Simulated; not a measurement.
# K2Ni3O4Cl2, r2SCAN: a self-consistent calculation at fixed positions

Program: an electronic-structure code (development build), plane waves with its own PAW datasets. The cell is a known structure type with other elements put in, at an estimated volume. It was generated, and needn't be a real material.

## Input

Lengths are in Å, energies in eV and positions fractional. Keys for the starting density, mixing and convergence are left out.

```yaml
crystal:
  lattice:
    - [0.0, 5.38176311, 0.0]
    - [5.38176311, 0.0, 0.0]
    - [2.69088156, 2.69088156, -6.7347642]
  atoms:
    - { symbol: K, position: [0.36, 0.36, 0.28] }
    - { symbol: K, position: [0.64, 0.64, 0.72] }
    - { symbol: Ni, position: [0.5, 0.0, 0.0] }
    - { symbol: Ni, position: [0.0, 0.5, 0.0] }
    - { symbol: Ni, position: [0.0, 0.0, 0.0] }
    - { symbol: O, position: [0.25, 0.25, 0.0] }
    - { symbol: O, position: [0.25, 0.75, 0.0] }
    - { symbol: O, position: [0.75, 0.75, 0.0] }
    - { symbol: O, position: [0.75, 0.25, 0.0] }
    - { symbol: Cl, position: [0.75, 0.25, 0.5] }
    - { symbol: Cl, position: [0.25, 0.75, 0.5] }
kpoints:
  mp_grid: { grid: [4, 4, 3], shift: [0.5, 0.5, 0.0] }
magnetization:
  spin_polarized: false
scf:
  occupations: { method: fermi_dirac }
  lower_state_search: "off"
hamiltonian:
  pseudopotentials: { kind: paw }
  xc: r2scan
basis:
  ecutwfc: 500
```

## Result

- Free energy: -25064.3234 eV per cell, -2278.5749 eV per atom (its zero depends on the PAW datasets)
- Energy extrapolated to zero smearing: -25064.1512 eV per cell
- Valence electrons: 110
- k-points at the start of the run: 16
- Spin: not polarised

Electrons near each atom are the smooth valence density's integral over a sphere (radii in Å: K 1.40, Ni 1.38, O 0.95, Cl 1.28). The spheres may overlap, only waves up to 11 Å⁻¹ are summed, and the values aren't ionic charges.

| Atom | Electrons |
|---|---|
| K 1 | 7.90 |
| K 2 | 7.90 |
| Ni 3 | 18.09 |
| Ni 4 | 18.09 |
| Ni 5 | 18.24 |
| O 6 | 5.66 |
| O 7 | 5.66 |
| O 8 | 5.66 |
| O 9 | 5.66 |
| Cl 10 | 6.16 |
| Cl 11 | 6.16 |

Long-wave Fourier components of the smooth valence density, as its integral over the cell times exp(-iG·r), in electrons:

| h k l | d, Å | Re | Im |
|---|---|---|---|
| 0 0 1 | 6.735 | 57.5 | 0.00 |
| 0 1 0 | 4.998 | 6.94 | 0.00 |
| 1 0 0 | 4.998 | 6.94 | 0.00 |
| 0 1 1 | 4.998 | 6.94 | 0.00 |
| 1 0 1 | 4.998 | 6.94 | 0.00 |
| 1 1 1 | 3.805 | -11.8 | 0.00 |
| 1 -1 0 | 3.805 | -11.8 | 0.00 |
| 0 1 2 | 3.448 | 24.1 | 0.00 |
| 0 1 -1 | 3.448 | 24.1 | 0.00 |
| 1 0 2 | 3.448 | 24.1 | 0.00 |
| 1 0 -1 | 3.448 | 24.1 | 0.00 |
| 0 0 2 | 3.367 | 59.1 | 0.00 |
| 1 1 0 | 3.313 | -7.95 | 0.00 |
| 1 1 2 | 3.313 | -7.95 | 0.00 |

This state isn't known to be the ground state.
